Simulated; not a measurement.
# Na5SCoO2, r2SCAN: a self-consistent calculation at fixed positions

Program: an electronic-structure code (development build), plane waves with its own PAW datasets. The cell is a slab in vacuum. It was generated, and needn't be a real material.

## Input

Lengths are in Å, energies in eV and positions fractional. Keys for the starting density, mixing and convergence are left out.

```yaml
crystal:
  lattice:
    - [7.914287, 0.0, 0.0]
    - [0.077858, -4.491125, 0.0]
    - [0.0, 0.0, 19.47001658]
  atoms:
    - { symbol: Na, position: [0.506634, 0.04361, 0.55674926] }
    - { symbol: S, position: [0.494941, 0.515666, 0.43718616] }
    - { symbol: Na, position: [0.264496, 0.561616, 0.56212751] }
    - { symbol: Na, position: [0.262471, 0.019441, 0.43656871] }
    - { symbol: Na, position: [0.755412, 0.544033, 0.55841131] }
    - { symbol: Na, position: [0.743628, 0.007938, 0.44262483] }
    - { symbol: Co, position: [0.003035, 0.040648, 0.55923176] }
    - { symbol: O, position: [0.226057, 0.041007, 0.56343129] }
    - { symbol: O, position: [0.795132, 0.059623, 0.55673053] }
kpoints:
  mp_grid: { grid: [3, 4, 1], shift: [0.5, 0.5, 0.0] }
magnetization:
  spin_polarized: false
scf:
  occupations: { method: fermi_dirac }
  lower_state_search: "off"
hamiltonian:
  pseudopotentials: { kind: paw }
  xc: r2scan
efield:
  axis: 3
  dipole_correction: true
basis:
  ecutwfc: 500
```

## Result

- Free energy: -14619.7564 eV per cell, -1624.4174 eV per atom (its zero depends on the PAW datasets)
- Energy extrapolated to zero smearing: -14619.6180 eV per cell
- Valence electrons: 80
- k-points at the start of the run: 6
- Spin: not polarised

Electrons near each atom are the smooth valence density's integral over a sphere (radii in Å: Na 1.40, S 1.32, Co 1.39, O 0.95). The spheres may overlap, only waves up to 11 Å⁻¹ are summed, and the values aren't ionic charges.

| Atom | Electrons |
|---|---|
| Na 1 | 8.38 |
| S 2 | 5.21 |
| Na 3 | 8.39 |
| Na 4 | 8.22 |
| Na 5 | 8.37 |
| Na 6 | 8.27 |
| Co 7 | 17.72 |
| O 8 | 5.68 |
| O 9 | 5.78 |

Long-wave Fourier components of the smooth valence density, as its integral over the cell times exp(-iG·r), in electrons:

| h k l | d, Å | Re | Im |
|---|---|---|---|
| 0 0 1 | 19.470 | -73.7 | 11.4 |
| 0 0 2 | 9.735 | 56.3 | -20.8 |
| 1 0 0 | 7.913 | 3.31 | -0.32 |
| 1 0 1 | 7.331 | -2.99 | 6.46 |
| 1 0 -1 | 7.331 | -3.26 | -6.44 |
| 0 0 3 | 6.490 | -31.8 | 27.0 |
| 1 0 2 | 6.140 | 2.37 | -10.6 |
| 1 0 -2 | 6.140 | 2.77 | 12.2 |
| 1 0 3 | 5.018 | -1.46 | 12.0 |
| 1 0 -3 | 5.018 | -1.78 | -15.7 |
| 0 0 4 | 4.867 | 5.06 | -29.0 |
| 0 1 0 | 4.491 | 28.2 | -5.11 |
| 0 1 1 | 4.376 | -25.0 | 7.25 |
| 0 1 -1 | 4.376 | -27.4 | 2.23 |

This state isn't known to be the ground state.
